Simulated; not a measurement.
# Lu3SiGa2Zn3, a composed functional: a self-consistent calculation at fixed positions

Program: an electronic-structure code (development build), plane waves with its own PAW datasets. The cell is a known structure type with other elements put in, then strained and with its atoms displaced. It was generated, and needn't be a real material.

## Input

Lengths are in Å, energies in eV and positions fractional. Keys for the starting density, mixing and convergence are left out.

```yaml
crystal:
  lattice:
    - [3.567558, 6.217424, 0.068852]
    - [-3.382379, 6.110511, 0.108862]
    - [-0.024417, 0.062615, 4.388138]
  atoms:
    - { symbol: Lu, position: [0.59076, 0.456965, 0.52981] }
    - { symbol: Lu, position: [0.437616, 0.97421, 0.513309] }
    - { symbol: Lu, position: [0.985145, 0.605348, 0.503735] }
    - { symbol: Si, position: [0.994511, 0.987459, 0.519881] }
    - { symbol: Ga, position: [0.333455, 0.321116, 0.017216] }
    - { symbol: Ga, position: [0.676222, 0.676085, 0.974681] }
    - { symbol: Zn, position: [0.298529, 0.714327, 0.95058] }
    - { symbol: Zn, position: [0.759239, 0.992141, 0.031303] }
    - { symbol: Zn, position: [0.01301, 0.216659, 0.04741] }
kpoints:
  mp_grid: { grid: [3, 3, 4], shift: [0.5, 0.5, 0.5] }
magnetization:
  spin_polarized: false
scf:
  occupations: { method: methfessel_paxton, width: 0.0916 }
  lower_state_search: "off"
hamiltonian:
  pseudopotentials: { kind: paw }
  xc: { exchange: { pbe: 0.59, rpw86: 0.41 }, correlation: pbe }
basis:
  ecutwfc: 420
```

## Result

- Free energy: -62511.1421 eV per cell, -6945.6825 eV per atom (its zero depends on the PAW datasets)
- Energy extrapolated to zero smearing: -62511.1416 eV per cell
- Valence electrons: 141
- k-points at the start of the run: 18
- Spin: not polarised

Electrons near each atom are the smooth valence density's integral over a sphere (radii in Å: Lu 1.40, Si 1.40, Ga 1.40, Zn 1.40). The spheres may overlap, only waves up to 11 Å⁻¹ are summed, and the values aren't ionic charges.

| Atom | Electrons |
|---|---|
| Lu 1 | 22.86 |
| Lu 2 | 22.87 |
| Lu 3 | 22.86 |
| Si 4 | 3.20 |
| Ga 5 | 12.05 |
| Ga 6 | 12.32 |
| Zn 7 | 11.32 |
| Zn 8 | 11.25 |
| Zn 9 | 11.14 |

Long-wave Fourier components of the smooth valence density, as its integral over the cell times exp(-iG·r), in electrons:

| h k l | d, Å | Re | Im |
|---|---|---|---|
| 1 1 0 | 6.160 | -15.0 | -6.49 |
| 1 0 0 | 6.132 | -17.2 | 5.67 |
| 0 1 0 | 5.973 | -13.8 | 12.0 |
| 0 0 1 | 4.386 | -12.9 | 5.02 |
| 1 1 1 | 3.623 | 14.1 | 8.92 |
| 2 1 0 | 3.584 | -8.60 | 20.3 |
| 0 1 1 | 3.577 | 5.38 | -14.8 |
| 1 0 1 | 3.574 | 10.4 | -12.1 |
| 1 0 -1 | 3.561 | 9.21 | 3.14 |
| 1 1 -1 | 3.525 | 7.81 | 0.91 |
| 0 1 -1 | 3.495 | 19.9 | -4.31 |
| 1 2 0 | 3.489 | -15.6 | -14.0 |
| 1 -1 0 | 3.474 | -2.11 | -9.23 |
| 2 2 0 | 3.080 | 16.1 | -12.9 |

This state isn't known to be the ground state.
